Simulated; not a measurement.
# CrSmO3, a composed functional: a self-consistent calculation at fixed positions

Program: an electronic-structure code (development build), plane waves with its own PAW datasets. The cell matches entry 4124865 of the Crystallography Open Database, at 1.037 times its volume per atom.

## Input

Lengths are in Å, energies in eV and positions fractional. Keys for the starting density, mixing and convergence are left out.

```yaml
crystal:
  lattice:
    - [3.907054, 0.0, 0.0]
    - [0.0, 3.907054, 0.0]
    - [0.0, 0.0, 3.907054]
  atoms:
    - { symbol: Cr, position: [0.5, 0.5, 0.5], spin: 3.0 }
    - { symbol: Sm, position: [0.0, 0.0, 0.0], spin: 5.0 }
    - { symbol: O, position: [0.5, 0.5, 0.0] }
    - { symbol: O, position: [0.0, 0.5, 0.5] }
    - { symbol: O, position: [0.5, 0.0, 0.5] }
kpoints:
  mp_grid: { grid: [5, 5, 5], shift: [0, 0, 0] }
magnetization:
  spin_polarized: true
scf:
  occupations: { method: fermi_dirac }
hamiltonian:
  pseudopotentials: { kind: paw }
  xc:
    exchange: hjs_pbesol
    correlation: pbesol
    exx: { coeff: 0.304, omega: 0.19 }
basis:
  ecutwfc: 420
```

## Result

- Free energy: -13232.8803 eV per cell, -2646.5761 eV per atom (its zero depends on the PAW datasets)
- Energy extrapolated to zero smearing: -13232.8803 eV per cell
- Valence electrons: 48
- k-points at the start of the run: 10
- Spin: collinear
- Total spin moment of the cell: about 8.0 μB

Electrons near each atom are the smooth valence density's integral over a sphere (radii in Å: Cr 1.40, Sm 1.40, O 0.95). The spheres may overlap, only waves up to 11 Å⁻¹ are summed, and the values aren't ionic charges. The spin moments are the program's own, from other spheres that don't overlap.

| Atom | Electrons | Spin moment, μB |
|---|---|---|
| Cr 1 | 14.36 | 2.40 |
| Sm 2 | 13.27 | 5.03 |
| O 3 | 5.75 | 0.01 |
| O 4 | 5.75 | -0.01 |
| O 5 | 5.75 | 0.01 |

Long-wave Fourier components of the smooth valence density, as the integral over the cell of the density times exp(-iG·r), in electrons:

| h k l | d, Å | Re | Im |
|---|---|---|---|
| 0 0 1 | 3.907 | -5.32 | 0.00 |
| 0 1 0 | 3.907 | -5.32 | 0.00 |
| 1 0 0 | 3.907 | -5.32 | 0.00 |
| 0 1 1 | 2.763 | 12.3 | 0.00 |
| 0 1 -1 | 2.763 | 12.3 | 0.00 |
| 1 0 1 | 2.763 | 12.3 | 0.00 |
| 1 0 -1 | 2.763 | 12.3 | 0.00 |
| 1 1 0 | 2.763 | 12.3 | 0.00 |
| 1 -1 0 | 2.763 | 12.3 | 0.00 |
| 1 1 1 | 2.256 | 9.29 | 0.00 |
| 1 1 -1 | 2.256 | 9.29 | 0.00 |
| 1 -1 1 | 2.256 | 9.29 | 0.00 |
| 1 -1 -1 | 2.256 | 9.29 | 0.00 |
| 0 0 2 | 1.954 | 20.0 | 0.00 |

This state isn't known to be the ground state. A hybrid can settle in a wrong state on a partly filled d or f shell, so these values are doubtful.
